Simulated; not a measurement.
# Nd10Ge6, PBE: a self-consistent calculation at fixed positions

Program: an electronic-structure code (development build), plane waves with its own PAW datasets. The cell matches entry 1527037 of the Crystallography Open Database, at 1.030 times its volume per atom.

## Input

Lengths are in Å, energies in eV and positions fractional. Keys for the starting density, mixing and convergence are left out.

```yaml
crystal:
  lattice:
    - [8.82929638, 0.0, 0.0]
    - [-4.41464819, 7.64639486, 0.0]
    - [0.0, 0.0, 6.690391]
  atoms:
    - { symbol: Nd, position: [0.3333, 0.6667, 0.0], spin: 3.0 }
    - { symbol: Nd, position: [0.6666, 0.3333, 0.5], spin: 3.0 }
    - { symbol: Nd, position: [0.6667, 0.3333, 0.0], spin: 3.0 }
    - { symbol: Nd, position: [0.3334, 0.6667, 0.5], spin: 3.0 }
    - { symbol: Ge, position: [0.6047, 0.0, 0.25] }
    - { symbol: Ge, position: [0.6047, 0.6047, 0.75] }
    - { symbol: Ge, position: [0.0, 0.6047, 0.25] }
    - { symbol: Ge, position: [0.3953, 0.0, 0.75] }
    - { symbol: Ge, position: [0.3953, 0.3953, 0.25] }
    - { symbol: Ge, position: [0.0, 0.3953, 0.75] }
    - { symbol: Nd, position: [0.2415, 0.0, 0.25], spin: 3.0 }
    - { symbol: Nd, position: [0.2415, 0.2415, 0.75], spin: 3.0 }
    - { symbol: Nd, position: [0.0, 0.2415, 0.25], spin: 3.0 }
    - { symbol: Nd, position: [0.7585, 0.0, 0.75], spin: 3.0 }
    - { symbol: Nd, position: [0.7585, 0.7585, 0.25], spin: 3.0 }
    - { symbol: Nd, position: [0.0, 0.7585, 0.75], spin: 3.0 }
kpoints:
  mp_grid: { grid: [3, 3, 3], shift: [0.0, 0.0, 0.5] }
magnetization:
  spin_polarized: true
scf:
  occupations: { method: fermi_dirac }
hamiltonian:
  pseudopotentials: { kind: paw }
  xc: pbe
basis:
  ecutwfc: 420
```

## Result

- Free energy: -99090.7169 eV per cell, -6193.1698 eV per atom (its zero depends on the PAW datasets)
- Energy extrapolated to zero smearing: -99090.1275 eV per cell
- Valence electrons: 224
- k-points at the start of the run: 14 (the crystal's symmetry wasn't imposed)
- Spin: collinear

Electrons near each atom are the smooth valence density's integral over a sphere (radii in Å: Nd 1.40, Ge 1.40). The spheres may overlap, only waves up to 11 Å⁻¹ are summed, and the values aren't ionic charges. The spin moments are the program's own, from other spheres that don't overlap.

| Atom | Electrons | Spin moment, μB |
|---|---|---|
| Nd 1 | 11.58 | 3.33 |
| Nd 2 | 11.58 | 3.32 |
| Nd 3 | 11.58 | 3.32 |
| Nd 4 | 11.58 | 3.33 |
| Ge 5 | 12.95 | -0.11 |
| Ge 6 | 12.95 | -0.11 |
| Ge 7 | 12.95 | -0.11 |
| Ge 8 | 12.95 | -0.11 |
| Ge 9 | 12.95 | -0.11 |
| Ge 10 | 12.95 | -0.11 |
| Nd 11 | 11.56 | 3.40 |
| Nd 12 | 11.57 | 3.40 |
| Nd 13 | 11.57 | 3.40 |
| Nd 14 | 11.56 | 3.40 |
| Nd 15 | 11.56 | 3.41 |
| Nd 16 | 11.56 | 3.41 |

Long-wave Fourier components of the smooth valence density, as its integral over the cell times exp(-iG·r), in electrons:

| h k l | d, Å | Re | Im |
|---|---|---|---|
| 1 0 0 | 7.646 | -12.8 | 0.00 |
| 1 -1 0 | 7.646 | -12.8 | 0.00 |
| 0 1 0 | 7.646 | -12.8 | 0.01 |
| 2 -1 0 | 4.415 | -9.93 | 0.00 |
| 1 1 0 | 4.415 | -9.97 | -0.01 |
| 1 -2 0 | 4.415 | -9.96 | 0.01 |
| 2 0 0 | 3.823 | -0.69 | -0.01 |
| 2 -2 0 | 3.823 | -0.70 | 0.01 |
| 0 2 0 | 3.823 | -0.73 | 0.01 |
| 2 -1 1 | 3.685 | -16.6 | 0.00 |
| 2 -1 -1 | 3.685 | 16.6 | 0.00 |
| 1 1 1 | 3.685 | 16.6 | -0.01 |
| 1 1 -1 | 3.685 | -16.6 | 0.01 |
| 1 -2 1 | 3.685 | 16.6 | 0.01 |

This state isn't known to be the ground state. An open f shell has many self-consistent states, and a run often ends in a higher one.
